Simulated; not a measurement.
# Si2Ge2Li2, a composed functional: a self-consistent calculation at fixed positions

Program: an electronic-structure code (development build), plane waves with its own PAW datasets. The cell is a known structure type with other elements put in, at an estimated volume. It was generated, and needn't be a real material.

## Input

Lengths are in Å, energies in eV and positions fractional. Keys for the starting density, mixing and convergence are left out.

```yaml
crystal:
  lattice:
    - [4.109059, 0.0, 0.0]
    - [-2.05453, 3.558554, 0.0]
    - [0.0, 0.0, 6.675868]
  atoms:
    - { symbol: Si, position: [0.3333, 0.6667, 0.059] }
    - { symbol: Si, position: [0.6666, 0.3333, 0.559] }
    - { symbol: Ge, position: [0.3333, 0.6667, 0.444] }
    - { symbol: Ge, position: [0.6666, 0.3333, 0.944] }
    - { symbol: Li, position: [0.0, 0.0, 0.247] }
    - { symbol: Li, position: [0.0, 0.0, 0.747] }
kpoints:
  mp_grid: { grid: [3, 3, 2], shift: [0, 0, 0] }
magnetization:
  spin_polarized: false
scf:
  occupations: { method: methfessel_paxton, width: 0.0216 }
hamiltonian:
  pseudopotentials: { kind: paw }
  xc: { exchange: pbe, correlation: pbe, exx: { coeff: 0.06 } }
basis:
  ecutwfc: 420
```

## Result

The hybrid ran on the mesh above. Its free energy and density were then corrected to a 5×5×3 mesh, by adding the change that a PBE run showed between the two meshes.

- Free energy: -10271.4693 eV per cell, -1711.9116 eV per atom (its zero depends on the PAW datasets)
- Valence electrons: 42
- k-points at the start of the run: 8
- Spin: not polarised

Electrons near each atom are the smooth valence density's integral over a sphere (radii in Å: Si 1.40, Ge 1.40, Li 1.40). The spheres may overlap, only waves up to 11 Å⁻¹ are summed, and the values aren't ionic charges.

| Atom | Electrons |
|---|---|
| Si 1 | 3.38 |
| Si 2 | 3.38 |
| Ge 3 | 13.07 |
| Ge 4 | 13.07 |
| Li 5 | 2.85 |
| Li 6 | 2.85 |

Long-wave Fourier components of the smooth valence density, as its integral over the cell times exp(-iG·r), in electrons:

| h k l | d, Å | Re | Im |
|---|---|---|---|
| 0 1 0 | 3.559 | -8.09 | 0.00 |
| 1 0 0 | 3.559 | -8.13 | 0.00 |
| 1 -1 0 | 3.559 | -8.13 | 0.00 |
| 0 0 2 | 3.338 | 13.9 | 11.2 |
| 0 1 1 | 3.140 | 6.67 | -14.2 |
| 0 1 -1 | 3.140 | -6.67 | -14.2 |
| 1 0 1 | 3.140 | -6.68 | 14.2 |
| 1 0 -1 | 3.140 | 6.67 | 14.2 |
| 1 -1 1 | 3.140 | 6.68 | -14.2 |
| 1 -1 -1 | 3.140 | -6.67 | -14.2 |
| 0 1 2 | 2.434 | -9.98 | -5.31 |
| 0 1 -2 | 2.434 | -9.98 | 5.31 |
| 1 0 2 | 2.434 | -10.0 | -5.31 |
| 1 0 -2 | 2.434 | -10.0 | 5.30 |

This state isn't known to be the ground state.
